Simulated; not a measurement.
# Au2F12Ca, a composed functional: a self-consistent calculation at fixed positions

Program: an electronic-structure code (development build), plane waves with its own PAW datasets. The cell is disordered. It was generated, and needn't be a real material.

## Input

Lengths are in Å, energies in eV and positions fractional. Keys for the starting density, mixing and convergence are left out.

```yaml
crystal:
  lattice:
    - [6.327601, 0.77341, 1.048955]
    - [-0.159617, 5.852712, -0.282242]
    - [-0.17614, -0.068371, 6.456588]
  atoms:
    - { symbol: Au, position: [0.122489, 0.784699, 0.20453] }
    - { symbol: Au, position: [0.137899, 0.686529, 0.69797] }
    - { symbol: F, position: [0.932569, 0.220687, 0.247222] }
    - { symbol: F, position: [0.520685, 0.644981, 0.034582] }
    - { symbol: F, position: [0.790004, 0.924767, 0.94667] }
    - { symbol: F, position: [0.215176, 0.225048, 0.703805] }
    - { symbol: F, position: [0.121371, 0.35138, 0.009598] }
    - { symbol: F, position: [0.47402, 0.480866, 0.314484] }
    - { symbol: F, position: [0.719305, 0.647592, 0.753754] }
    - { symbol: F, position: [0.838004, 0.550743, 0.024627] }
    - { symbol: Ca, position: [0.580555, 0.961066, 0.429958] }
    - { symbol: F, position: [0.44606, 0.306025, 0.992765] }
    - { symbol: F, position: [0.748132, 0.463455, 0.454547] }
    - { symbol: F, position: [0.234416, 0.274212, 0.289875] }
    - { symbol: F, position: [0.503646, 0.417194, 0.690485] }
kpoints:
  mp_grid: { grid: [3, 3, 3], shift: [0.5, 0.5, 0.5] }
magnetization:
  spin_polarized: false
scf:
  occupations: { method: fermi_dirac }
  lower_state_search: "off"
hamiltonian:
  pseudopotentials: { kind: paw }
  xc: { exchange: r2scan, correlation: pbe }
basis:
  ecutwfc: 500
```

## Result

- Free energy: -37825.1699 eV per cell, -2521.6780 eV per atom (its zero depends on the PAW datasets)
- Energy extrapolated to zero smearing: -37824.8654 eV per cell
- Valence electrons: 132
- k-points at the start of the run: 14
- Spin: not polarised

Electrons near each atom are the smooth valence density's integral over a sphere (radii in Å: Au 1.40, F 0.96, Ca 1.40). The spheres may overlap, only waves up to 11 Å⁻¹ are summed, and the values aren't ionic charges.

| Atom | Electrons |
|---|---|
| Au 1 | 17.35 |
| Au 2 | 17.33 |
| F 3 | 6.47 |
| F 4 | 6.46 |
| F 5 | 6.50 |
| F 6 | 6.51 |
| F 7 | 6.39 |
| F 8 | 6.47 |
| F 9 | 6.44 |
| F 10 | 6.44 |
| Ca 11 | 8.01 |
| F 12 | 6.40 |
| F 13 | 6.46 |
| F 14 | 6.45 |
| F 15 | 6.44 |

Long-wave Fourier components of the smooth valence density, as its integral over the cell times exp(-iG·r), in electrons:

| h k l | d, Å | Re | Im |
|---|---|---|---|
| 0 0 1 | 6.385 | 10.0 | -5.81 |
| 1 0 0 | 6.374 | 6.56 | -12.4 |
| 0 1 0 | 5.826 | -27.1 | 11.8 |
| 1 0 1 | 4.864 | 5.29 | -2.95 |
| 1 1 0 | 4.516 | 3.85 | 12.2 |
| 0 1 -1 | 4.463 | 4.03 | 11.3 |
| 1 0 -1 | 4.225 | 8.64 | 5.13 |
| 0 1 1 | 4.161 | -10.1 | -5.11 |
| 1 -1 0 | 4.112 | 11.6 | -11.4 |
| 1 1 1 | 3.768 | -12.5 | -7.68 |
| 1 -1 1 | 3.701 | 15.7 | 7.93 |
| 1 1 -1 | 3.612 | 4.07 | 12.8 |
| 1 -1 -1 | 3.256 | 6.04 | 0.54 |
| 0 0 2 | 3.192 | -14.5 | -7.42 |

This state isn't known to be the ground state.
